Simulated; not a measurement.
# Si4Lu2Ir4, PBE: a self-consistent calculation at fixed positions

Program: an electronic-structure code (development build), plane waves with its own PAW datasets. The cell is a slab in vacuum. It was generated, and needn't be a real material.

## Input

Lengths are in Å, energies in eV and positions fractional. Keys for the starting density, mixing and convergence are left out.

```yaml
crystal:
  lattice:
    - [5.641263, 0.0, 0.0]
    - [0.077749, -5.572041, 0.0]
    - [0.0, 0.0, 20.88134055]
  atoms:
    - { symbol: Si, position: [0.236343, 0.073002, 0.47412606] }
    - { symbol: Si, position: [0.74505, 0.831545, 0.59293801] }
    - { symbol: Si, position: [0.256821, 0.672358, 0.40706199] }
    - { symbol: Si, position: [0.772331, 0.409336, 0.52823509] }
    - { symbol: Lu, position: [0.758698, 0.851054, 0.43775123] }
    - { symbol: Lu, position: [0.259292, 0.610509, 0.55517995] }
    - { symbol: Ir, position: [0.515729, 0.359519, 0.44717307] }
    - { symbol: Ir, position: [0.014716, 0.105146, 0.56088423] }
    - { symbol: Ir, position: [0.997017, 0.391646, 0.44002303] }
    - { symbol: Ir, position: [0.513096, 0.121328, 0.55759958] }
kpoints:
  mp_grid: { grid: [3, 3, 1], shift: [0.0, 0.5, 0.0] }
magnetization:
  spin_polarized: false
scf:
  occupations: { method: fermi_dirac }
  lower_state_search: "off"
hamiltonian:
  pseudopotentials: { kind: paw }
  xc: pbe
efield:
  axis: 3
  dipole_correction: true
  amplitude: -0.172
basis:
  ecutwfc: 420
```

## Result

- Free energy: -79750.9242 eV per cell, -7975.0924 eV per atom (its zero depends on the PAW datasets)
- Energy extrapolated to zero smearing: -79750.7888 eV per cell
- Valence electrons: 134
- k-points at the start of the run: 5
- Spin: not polarised

Electrons near each atom are the smooth valence density's integral over a sphere (radii in Å: Si 1.40, Lu 1.40, Ir 1.40). The spheres may overlap, only waves up to 11 Å⁻¹ are summed, and the values aren't ionic charges.

| Atom | Electrons |
|---|---|
| Si 1 | 4.36 |
| Si 2 | 3.81 |
| Si 3 | 3.60 |
| Si 4 | 4.59 |
| Lu 5 | 22.76 |
| Lu 6 | 22.78 |
| Ir 7 | 16.29 |
| Ir 8 | 16.35 |
| Ir 9 | 16.33 |
| Ir 10 | 16.37 |

Long-wave Fourier components of the smooth valence density, as the integral over the cell of the density times exp(-iG·r), in electrons:

| h k l | d, Å | Re | Im |
|---|---|---|---|
| 0 0 1 | 20.881 | -123 | -0.35 |
| 0 0 2 | 10.441 | 93.5 | 0.54 |
| 0 0 3 | 6.960 | -53.1 | -0.43 |
| 1 0 0 | 5.641 | 0.42 | 1.50 |
| 0 1 0 | 5.572 | -2.17 | -5.51 |
| 1 0 1 | 5.446 | 12.2 | -2.27 |
| 1 0 -1 | 5.446 | -12.3 | 0.13 |
| 0 1 1 | 5.384 | 4.24 | 10.9 |
| 0 1 -1 | 5.384 | 0.48 | 0.50 |
| 0 0 4 | 5.220 | 11.4 | -0.04 |
| 1 0 2 | 4.963 | -23.9 | 2.02 |
| 1 0 -2 | 4.963 | 22.4 | -2.20 |
| 0 1 2 | 4.916 | -6.00 | -14.7 |
| 0 1 -2 | 4.916 | 0.34 | 2.70 |

This state isn't known to be the ground state.
